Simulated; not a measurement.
# ScPt3, PBEsol: a self-consistent calculation at fixed positions

Program: an electronic-structure code (development build), plane waves with its own PAW datasets. The cell is strained, with displaced atoms. It was generated, and needn't be a real material.

## Input

Lengths are in Å, energies in eV and positions fractional. Keys for the starting density, mixing and convergence are left out.

```yaml
crystal:
  lattice:
    - [3.958143, 0.060786, -0.040209]
    - [0.060786, 3.98177, -0.052441]
    - [-0.040209, -0.052441, 3.948572]
  atoms:
    - { symbol: Sc, position: [0.995739, 0.957671, 0.017195] }
    - { symbol: Pt, position: [0.953397, 0.522333, 0.50079] }
    - { symbol: Pt, position: [0.490142, 0.987684, 0.49796] }
    - { symbol: Pt, position: [0.435919, 0.540053, 0.99857] }
kpoints:
  mp_grid: { grid: [5, 5, 5], shift: [0.0, 0.0, 0.5] }
magnetization:
  spin_polarized: false
scf:
  occupations: { method: fermi_dirac, width: 0.0245 }
  lower_state_search: "off"
hamiltonian:
  pseudopotentials: { kind: paw }
  xc: pbesol
basis:
  ecutwfc: 420
```

## Result

- Free energy: -39266.1645 eV per cell, -9816.5411 eV per atom (its zero depends on the PAW datasets)
- Energy extrapolated to zero smearing: -39266.1627 eV per cell
- Valence electrons: 65
- k-points at the start of the run: 63
- Spin: not polarised

Electrons near each atom are the smooth valence density's integral over a sphere (radii in Å: Sc 1.40, Pt 1.40). The spheres may overlap, only waves up to 11 Å⁻¹ are summed, and the values aren't ionic charges.

| Atom | Electrons |
|---|---|
| Sc 1 | 10.09 |
| Pt 2 | 17.17 |
| Pt 3 | 17.17 |
| Pt 4 | 17.20 |

Long-wave Fourier components of the smooth valence density, as its integral over the cell times exp(-iG·r), in electrons:

| h k l | d, Å | Re | Im |
|---|---|---|---|
| 0 1 0 | 3.979 | -5.31 | 8.32 |
| 1 0 0 | 3.956 | -5.01 | -2.02 |
| 0 0 1 | 3.947 | -5.59 | -0.83 |
| 1 1 0 | 2.849 | -4.42 | 0.34 |
| 0 1 -1 | 2.839 | -4.39 | 2.86 |
| 1 0 -1 | 2.822 | -3.05 | -5.64 |
| 1 0 1 | 2.767 | -2.92 | -6.61 |
| 0 1 1 | 2.767 | -3.97 | 1.01 |
| 1 -1 0 | 2.764 | -5.45 | 0.62 |
| 1 1 -1 | 2.347 | 28.8 | 5.39 |
| 1 1 1 | 2.275 | 27.8 | 4.44 |
| 1 -1 1 | 2.269 | 25.4 | 6.38 |
| 1 -1 -1 | 2.260 | 25.5 | 7.09 |
| 0 2 0 | 1.990 | 21.2 | -1.78 |

This state isn't known to be the ground state.
